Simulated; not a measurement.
# Li4Ga4S8, a composed functional: a self-consistent calculation at fixed positions

Program: an electronic-structure code (development build), plane waves with its own PAW datasets. The cell is strained, with displaced atoms. It was generated, and needn't be a real material.

## Input

Lengths are in Å, energies in eV and positions fractional. Keys for the starting density, mixing and convergence are left out.

```yaml
crystal:
  lattice:
    - [6.528056, 0.015161, 0.009076]
    - [0.018307, 7.883785, 0.001505]
    - [0.008684, 0.001193, 6.25984]
  atoms:
    - { symbol: Li, position: [0.394725, 0.149603, 0.192728] }
    - { symbol: Li, position: [0.591076, 0.849726, 0.598274] }
    - { symbol: Li, position: [0.060528, 0.652438, 0.616163] }
    - { symbol: Li, position: [0.90121, 0.336823, 0.119645] }
    - { symbol: Ga, position: [0.010398, 0.106659, 0.678638] }
    - { symbol: Ga, position: [0.931289, 0.891426, 0.145311] }
    - { symbol: Ga, position: [0.401161, 0.616188, 0.148446] }
    - { symbol: Ga, position: [0.523588, 0.389359, 0.577158] }
    - { symbol: S, position: [0.122866, 0.648848, 0.992779] }
    - { symbol: S, position: [0.917558, 0.384066, 0.523739] }
    - { symbol: S, position: [0.38379, 0.119836, 0.539476] }
    - { symbol: S, position: [0.616742, 0.842984, 0.973022] }
    - { symbol: S, position: [0.081821, 0.092282, 0.989676] }
    - { symbol: S, position: [0.913224, 0.865656, 0.476638] }
    - { symbol: S, position: [0.450931, 0.666095, 0.450537] }
    - { symbol: S, position: [0.566005, 0.399426, 0.984774] }
kpoints:
  mp_grid: { grid: [3, 3, 3], shift: [0.5, 0.5, 0.0] }
magnetization:
  spin_polarized: false
scf:
  occupations: { method: fermi_dirac }
  lower_state_search: "off"
hamiltonian:
  pseudopotentials: { kind: paw }
  xc: { exchange: { slater: 0.57, rpbe: 0.43 }, correlation: pbe }
basis:
  ecutwfc: 420
```

## Result

- Free energy: -22711.1827 eV per cell, -1419.4489 eV per atom (its zero depends on the PAW datasets)
- Energy extrapolated to zero smearing: -22711.1825 eV per cell
- Valence electrons: 112
- k-points at the start of the run: 14
- Spin: not polarised

Electrons near each atom are the smooth valence density's integral over a sphere (radii in Å: Li 1.40, Ga 1.40, S 1.32). The spheres may overlap, only waves up to 11 Å⁻¹ are summed, and the values aren't ionic charges.

| Atom | Electrons |
|---|---|
| Li 1 | 2.86 |
| Li 2 | 3.56 |
| Li 3 | 3.08 |
| Li 4 | 2.72 |
| Ga 5 | 12.28 |
| Ga 6 | 12.59 |
| Ga 7 | 12.89 |
| Ga 8 | 11.88 |
| S 9 | 5.45 |
| S 10 | 5.20 |
| S 11 | 5.29 |
| S 12 | 5.27 |
| S 13 | 5.71 |
| S 14 | 5.54 |
| S 15 | 5.66 |
| S 16 | 5.31 |

Long-wave Fourier components of the smooth valence density, as the integral over the cell of the density times exp(-iG·r), in electrons:

| h k l | d, Å | Re | Im |
|---|---|---|---|
| 0 1 0 | 7.884 | 1.45 | 4.53 |
| 1 0 0 | 6.528 | 1.14 | -0.89 |
| 0 0 1 | 6.260 | -1.87 | -1.96 |
| 1 1 0 | 5.040 | 29.4 | 4.32 |
| 1 -1 0 | 5.017 | 28.6 | 5.34 |
| 0 1 1 | 4.903 | 20.4 | 17.7 |
| 0 1 -1 | 4.902 | -15.0 | 10.0 |
| 1 0 1 | 4.524 | 3.33 | 1.86 |
| 1 0 -1 | 4.512 | 7.67 | -7.34 |
| 0 2 0 | 3.942 | 2.71 | 0.25 |
| 1 1 1 | 3.930 | 11.6 | 0.71 |
| 1 1 -1 | 3.921 | -5.61 | 6.21 |
| 1 -1 1 | 3.918 | 3.76 | 8.09 |
| 1 -1 -1 | 3.911 | -4.13 | 8.00 |

This state isn't known to be the ground state.
